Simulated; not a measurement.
# Sb2Ag2Mg2, a composed functional: a self-consistent calculation at fixed positions

Program: an electronic-structure code (development build), plane waves with its own PAW datasets. The cell is a slab in vacuum. It was generated, and needn't be a real material.

## Input

Lengths are in Å, energies in eV and positions fractional. Keys for the starting density, mixing and convergence are left out.

```yaml
crystal:
  lattice:
    - [6.328538, 0.0, 0.0]
    - [-3.329848, 7.695414, 0.0]
    - [0.0, 0.0, 12.644883]
  atoms:
    - { symbol: Sb, position: [0.461271, 0.677911, 0.110085] }
    - { symbol: Sb, position: [0.167047, 0.112353, 0.221279] }
    - { symbol: Ag, position: [0.754531, 0.942262, 0.039901] }
    - { symbol: Ag, position: [0.343565, 0.98912, 0.049859] }
    - { symbol: Mg, position: [0.663344, 0.148277, 0.219101] }
    - { symbol: Mg, position: [0.89259, 0.598569, 0.070103] }
kpoints:
  mp_grid: { grid: [3, 3, 1], shift: [0.5, 0.5, 0.0] }
magnetization:
  spin_polarized: false
scf:
  occupations: { method: fermi_dirac }
  lower_state_search: "off"
hamiltonian:
  pseudopotentials: { kind: paw }
  xc:
    exchange: { pbe: { weight: 1.0, kappa: 0.804, mu: 0.2257 } }
    correlation: pbesol
basis:
  ecutwfc: 420
```

## Result

- Free energy: -32056.8805 eV per cell, -5342.8134 eV per atom (its zero depends on the PAW datasets)
- Energy extrapolated to zero smearing: -32056.8402 eV per cell
- Valence electrons: 88
- k-points at the start of the run: 5
- Spin: not polarised

Electrons near each atom are the smooth valence density's integral over a sphere (radii in Å: Sb 1.40, Ag 1.40, Mg 1.40). The spheres may overlap, only waves up to 11 Å⁻¹ are summed, and the values aren't ionic charges.

| Atom | Electrons |
|---|---|
| Sb 1 | 13.06 |
| Sb 2 | 12.95 |
| Ag 3 | 18.08 |
| Ag 4 | 17.95 |
| Mg 5 | 8.66 |
| Mg 6 | 8.61 |

Long-wave Fourier components of the smooth valence density, as the integral over the cell of the density times exp(-iG·r), in electrons:

| h k l | d, Å | Re | Im |
|---|---|---|---|
| 0 0 1 | 12.645 | 59.9 | -47.4 |
| 0 1 0 | 7.695 | 36.7 | 8.94 |
| 0 1 1 | 6.574 | 20.1 | 0.24 |
| 0 1 -1 | 6.574 | 27.7 | 35.6 |
| 0 0 2 | 6.322 | 16.6 | -46.1 |
| 1 -1 0 | 5.897 | -0.03 | 2.96 |
| 1 0 0 | 5.808 | -12.7 | 1.32 |
| 1 -1 1 | 5.344 | -2.52 | 1.41 |
| 1 -1 -1 | 5.344 | -3.78 | 6.13 |
| 1 0 1 | 5.278 | -14.6 | 10.6 |
| 1 0 -1 | 5.278 | -8.06 | -0.91 |
| 0 1 2 | 4.885 | 20.0 | 12.9 |
| 0 1 -2 | 4.885 | -4.57 | 35.9 |
| 1 -1 2 | 4.312 | -2.48 | 4.07 |

This state isn't known to be the ground state.
